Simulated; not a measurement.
# BaThO3, r2SCAN: a self-consistent calculation at fixed positions

Program: an electronic-structure code (development build), plane waves with its own PAW datasets. The cell is strained, with displaced atoms. It was generated, and needn't be a real material.

## Input

Lengths are in Å, energies in eV and positions fractional. Keys for the starting density, mixing and convergence are left out.

```yaml
crystal:
  lattice:
    - [4.426387, -0.041032, -0.036357]
    - [-0.041032, 4.55438, -0.001726]
    - [-0.036357, -0.001726, 4.511898]
  atoms:
    - { symbol: Ba, position: [0.995526, 0.993162, 0.996925] }
    - { symbol: Th, position: [0.498085, 0.509492, 0.502812] }
    - { symbol: O, position: [0.487599, 0.491245, 0.014371] }
    - { symbol: O, position: [0.007049, 0.495876, 0.49525] }
    - { symbol: O, position: [0.497032, 0.99399, 0.499082] }
kpoints:
  mp_grid: { grid: [4, 4, 4], shift: [0.5, 0.5, 0.0] }
magnetization:
  spin_polarized: false
scf:
  occupations: { method: fermi_dirac, width: 0.1386 }
  lower_state_search: "off"
hamiltonian:
  pseudopotentials: { kind: paw }
  xc: r2scan
basis:
  ecutwfc: 500
```

## Result

- Free energy: -20924.3904 eV per cell, -4184.8781 eV per atom (its zero depends on the PAW datasets)
- Energy extrapolated to zero smearing: -20924.3904 eV per cell
- Valence electrons: 40
- k-points at the start of the run: 32
- Spin: not polarised

Electrons near each atom are the smooth valence density's integral over a sphere (radii in Å: Ba 1.40, Th 1.40, O 0.95). The spheres may overlap, only waves up to 11 Å⁻¹ are summed, and the values aren't ionic charges.

| Atom | Electrons |
|---|---|
| Ba 1 | 7.28 |
| Th 2 | 8.95 |
| O 3 | 5.74 |
| O 4 | 5.77 |
| O 5 | 5.73 |

Long-wave Fourier components of the smooth valence density, as its integral over the cell times exp(-iG·r), in electrons:

| h k l | d, Å | Re | Im |
|---|---|---|---|
| 0 1 0 | 4.554 | -6.70 | 0.43 |
| 0 0 1 | 4.511 | -6.71 | -0.46 |
| 1 0 0 | 4.425 | -6.64 | -0.70 |
| 0 1 -1 | 3.207 | 3.53 | -0.97 |
| 0 1 1 | 3.203 | 3.45 | 0.11 |
| 1 -1 0 | 3.203 | 3.47 | 0.81 |
| 1 0 -1 | 3.185 | 3.49 | -0.22 |
| 1 1 0 | 3.145 | 3.23 | 0.50 |
| 1 0 1 | 3.134 | 3.23 | 0.38 |
| 1 -1 -1 | 2.626 | 12.1 | -0.41 |
| 1 -1 1 | 2.598 | 12.0 | -0.64 |
| 1 1 -1 | 2.595 | 11.9 | 1.14 |
| 1 1 1 | 2.565 | 11.9 | 0.89 |
| 0 2 0 | 2.277 | 14.4 | 0.77 |

This state isn't known to be the ground state.
